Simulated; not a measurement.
# Os4Zn2, a composed functional: a self-consistent calculation at fixed positions

Program: an electronic-structure code (development build), plane waves with its own PAW datasets. The cell is a known structure type with other elements put in, then strained and with its atoms displaced. It was generated, and needn't be a real material.

## Input

Lengths are in Å, energies in eV and positions fractional. Keys for the starting density, mixing and convergence are left out.

```yaml
crystal:
  lattice:
    - [-0.020903, 3.351561, 3.365323]
    - [3.612608, -0.108377, 3.452798]
    - [3.572682, 3.39911, -0.068452]
  atoms:
    - { symbol: Os, position: [0.633018, 0.643735, 0.602645] }
    - { symbol: Os, position: [0.162252, 0.668491, 0.599064] }
    - { symbol: Os, position: [0.630517, 0.639463, 0.13218] }
    - { symbol: Os, position: [0.580682, 0.157545, 0.617235] }
    - { symbol: Zn, position: [0.01311, 0.01396, 0.969075] }
    - { symbol: Zn, position: [0.245917, 0.164872, 0.315321] }
kpoints:
  mp_grid: { grid: [5, 5, 5], shift: [0.0, 0.5, 0.0] }
magnetization:
  spin_polarized: false
scf:
  occupations: { method: gaussian, width: 0.2372 }
  lower_state_search: "off"
hamiltonian:
  pseudopotentials: { kind: paw }
  xc: { exchange: r2scan, correlation: pbe }
basis:
  ecutwfc: 500
```

## Result

- Free energy: -52224.8441 eV per cell, -8704.1407 eV per atom (its zero depends on the PAW datasets)
- Energy extrapolated to zero smearing: -52224.7682 eV per cell
- Valence electrons: 88
- k-points at the start of the run: 63
- Spin: not polarised

Electrons near each atom are the smooth valence density's integral over a sphere (radii in Å: Os 1.40, Zn 1.40). The spheres may overlap, only waves up to 11 Å⁻¹ are summed, and the values aren't ionic charges.

| Atom | Electrons |
|---|---|
| Os 1 | 15.80 |
| Os 2 | 15.93 |
| Os 3 | 15.59 |
| Os 4 | 15.56 |
| Zn 5 | 11.39 |
| Zn 6 | 11.75 |

Long-wave Fourier components of the smooth valence density, as its integral over the cell times exp(-iG·r), in electrons:

| h k l | d, Å | Re | Im |
|---|---|---|---|
| 0 1 0 | 4.122 | 0.67 | 9.34 |
| 0 0 1 | 4.061 | -13.8 | 5.92 |
| 1 0 0 | 3.981 | -9.71 | 2.22 |
| 1 1 1 | 3.950 | -10.2 | -2.85 |
| 0 1 1 | 3.603 | 2.22 | -0.28 |
| 1 1 0 | 3.441 | 2.54 | -7.43 |
| 1 0 1 | 3.426 | 6.47 | 4.93 |
| 1 -1 0 | 2.504 | 14.9 | -6.41 |
| 1 2 1 | 2.494 | 11.7 | -0.20 |
| 0 1 -1 | 2.485 | 10.8 | 1.23 |
| 1 0 -1 | 2.482 | 14.3 | 4.19 |
| 1 1 2 | 2.462 | 14.5 | 0.37 |
| 2 1 1 | 2.375 | 14.8 | 6.43 |
| 0 2 1 | 2.176 | 13.0 | 10.9 |

This state isn't known to be the ground state.
